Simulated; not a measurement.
# SnAs2S6K2, r2SCAN: a self-consistent calculation at fixed positions

Program: an electronic-structure code (development build), plane waves with its own PAW datasets. The cell is disordered. It was generated, and needn't be a real material.

## Input

Lengths are in Å, energies in eV and positions fractional. Keys for the starting density, mixing and convergence are left out.

```yaml
crystal:
  lattice:
    - [6.928665, 0.451528, 1.02882]
    - [0.511621, 6.982868, -0.859102]
    - [0.25422, -1.653804, 6.412938]
  atoms:
    - { symbol: Sn, position: [0.797121, 0.681573, 0.331196] }
    - { symbol: As, position: [0.646605, 0.044189, 0.244251] }
    - { symbol: As, position: [0.427338, 0.937473, 0.624254] }
    - { symbol: S, position: [0.320888, 0.05145, 0.072166] }
    - { symbol: S, position: [0.191204, 0.736499, 0.811737] }
    - { symbol: S, position: [0.776651, 0.851131, 0.797173] }
    - { symbol: S, position: [0.108962, 0.437115, 0.405972] }
    - { symbol: S, position: [0.693168, 0.408973, 0.539122] }
    - { symbol: S, position: [0.132984, 0.854291, 0.400161] }
    - { symbol: K, position: [0.451708, 0.475205, 0.033346] }
    - { symbol: K, position: [0.005024, 0.285721, 0.814652] }
kpoints:
  mp_grid: { grid: [3, 3, 3], shift: [0.0, 0.0, 0.5] }
magnetization:
  spin_polarized: false
scf:
  occupations: { method: fermi_dirac }
  lower_state_search: "off"
hamiltonian:
  pseudopotentials: { kind: paw }
  xc: r2scan
basis:
  ecutwfc: 500
```

## Result

- Free energy: -24285.7827 eV per cell, -2207.7984 eV per atom (its zero depends on the PAW datasets)
- Energy extrapolated to zero smearing: -24285.6554 eV per cell
- Valence electrons: 98
- k-points at the start of the run: 14
- Spin: not polarised

Electrons near each atom are the smooth valence density's integral over a sphere (radii in Å: Sn 1.40, As 1.40, S 1.32, K 1.40). The spheres may overlap, only waves up to 11 Å⁻¹ are summed, and the values aren't ionic charges.

| Atom | Electrons |
|---|---|
| Sn 1 | 12.05 |
| As 2 | 13.61 |
| As 3 | 13.65 |
| S 4 | 4.97 |
| S 5 | 4.95 |
| S 6 | 5.03 |
| S 7 | 4.97 |
| S 8 | 5.05 |
| S 9 | 5.06 |
| K 10 | 7.83 |
| K 11 | 7.82 |

Long-wave Fourier components of the smooth valence density, as the integral over the cell of the density times exp(-iG·r), in electrons:

| h k l | d, Å | Re | Im |
|---|---|---|---|
| 1 0 0 | 6.796 | -10.4 | 7.37 |
| 0 1 0 | 6.453 | 12.7 | 10.7 |
| 0 0 1 | 6.023 | -9.82 | -6.28 |
| 0 1 -1 | 5.630 | -4.98 | -10.4 |
| 1 1 0 | 5.205 | -17.9 | -1.93 |
| 1 0 1 | 5.107 | 14.1 | -2.41 |
| 1 -1 1 | 4.424 | 6.60 | 1.65 |
| 1 -1 0 | 4.286 | -12.7 | -0.66 |
| 1 1 -1 | 4.251 | -8.10 | 0.52 |
| 1 0 -1 | 4.079 | -16.8 | -8.22 |
| 0 1 1 | 3.737 | -2.46 | -8.40 |
| 1 1 1 | 3.686 | 27.1 | 14.1 |
| 0 2 -1 | 3.459 | 19.1 | 1.69 |
| 2 0 0 | 3.398 | -2.78 | -0.86 |

This state isn't known to be the ground state.
